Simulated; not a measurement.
# CrNi, PBE with spin-orbit coupling: a self-consistent calculation at fixed positions

Program: an electronic-structure code (development build), plane waves with its own PAW datasets. The cell is a known structure type with other elements put in, at an estimated volume. It was generated, and needn't be a real material.

## Input

Lengths are in Å, energies in eV and positions fractional. Keys for the starting density, mixing and convergence are left out.

```yaml
crystal:
  lattice:
    - [2.57351526, 0.0, 0.0]
    - [-1.28675763, 2.22872959, 0.0]
    - [0.0, 0.0, 4.16909471]
  atoms:
    - { symbol: Cr, position: [0.333333333, 0.666666667, 0.25], spin: 1.75, spin_axis: [0.0, 0.0, 1.0] }
    - { symbol: Ni, position: [0.666666667, 0.333333333, 0.75], spin: 1.17, spin_axis: [0.95809, 0.0, 0.28647] }
kpoints:
  mp_grid: { grid: [8, 8, 4], shift: [0.0, 0.0, 0.0] }
magnetization:
  noncollinear: true
  spin_orbit: true
scf:
  occupations: { method: gaussian, width: 0.1645 }
hamiltonian:
  pseudopotentials: { kind: paw_fr }
  xc: pbe
basis:
  ecutwfc: 420
```

## Result

The moments were held by a constraint that the input above leaves out: spin_locking {"lock_directions": true}.

- Free energy: -9217.6039 eV per cell, -4608.8020 eV per atom (its zero depends on the PAW datasets)
- Energy extrapolated to zero smearing: -9217.5789 eV per cell
- Valence electrons: 32
- k-points at the start of the run: 144
- Spin: spinor wavefunctions, with every site's spin moment under 0.01 μB

Electrons near each atom are the smooth valence density's integral over a sphere (radii in Å: Cr 1.40, Ni 1.38). The spheres may overlap, only waves up to 11 Å⁻¹ are summed, and the values aren't ionic charges.

| Atom | Electrons |
|---|---|
| Cr 1 | 13.71 |
| Ni 2 | 17.91 |

Long-wave Fourier components of the smooth valence density, as its integral over the cell times exp(-iG·r), in electrons:

| h k l | d, Å | Re | Im |
|---|---|---|---|
| 0 0 1 | 4.169 | 0.00 | 4.21 |
| 1 0 0 | 2.229 | -9.32 | 3.51 |
| 1 -1 0 | 2.229 | -9.32 | -3.51 |
| 0 1 0 | 2.229 | -9.32 | -3.51 |
| 0 0 2 | 2.084 | -17.7 | 0.00 |
| 1 0 1 | 1.966 | -14.4 | -1.94 |
| 1 0 -1 | 1.966 | 14.4 | 1.94 |
| 1 -1 1 | 1.966 | 14.4 | -1.94 |
| 1 -1 -1 | 1.966 | -14.4 | 1.94 |
| 0 1 1 | 1.966 | 14.4 | -1.94 |
| 0 1 -1 | 1.966 | -14.4 | 1.94 |
| 1 0 2 | 1.522 | 6.27 | -2.90 |
| 1 0 -2 | 1.522 | 6.27 | -2.90 |
| 1 -1 2 | 1.522 | 6.27 | 2.90 |
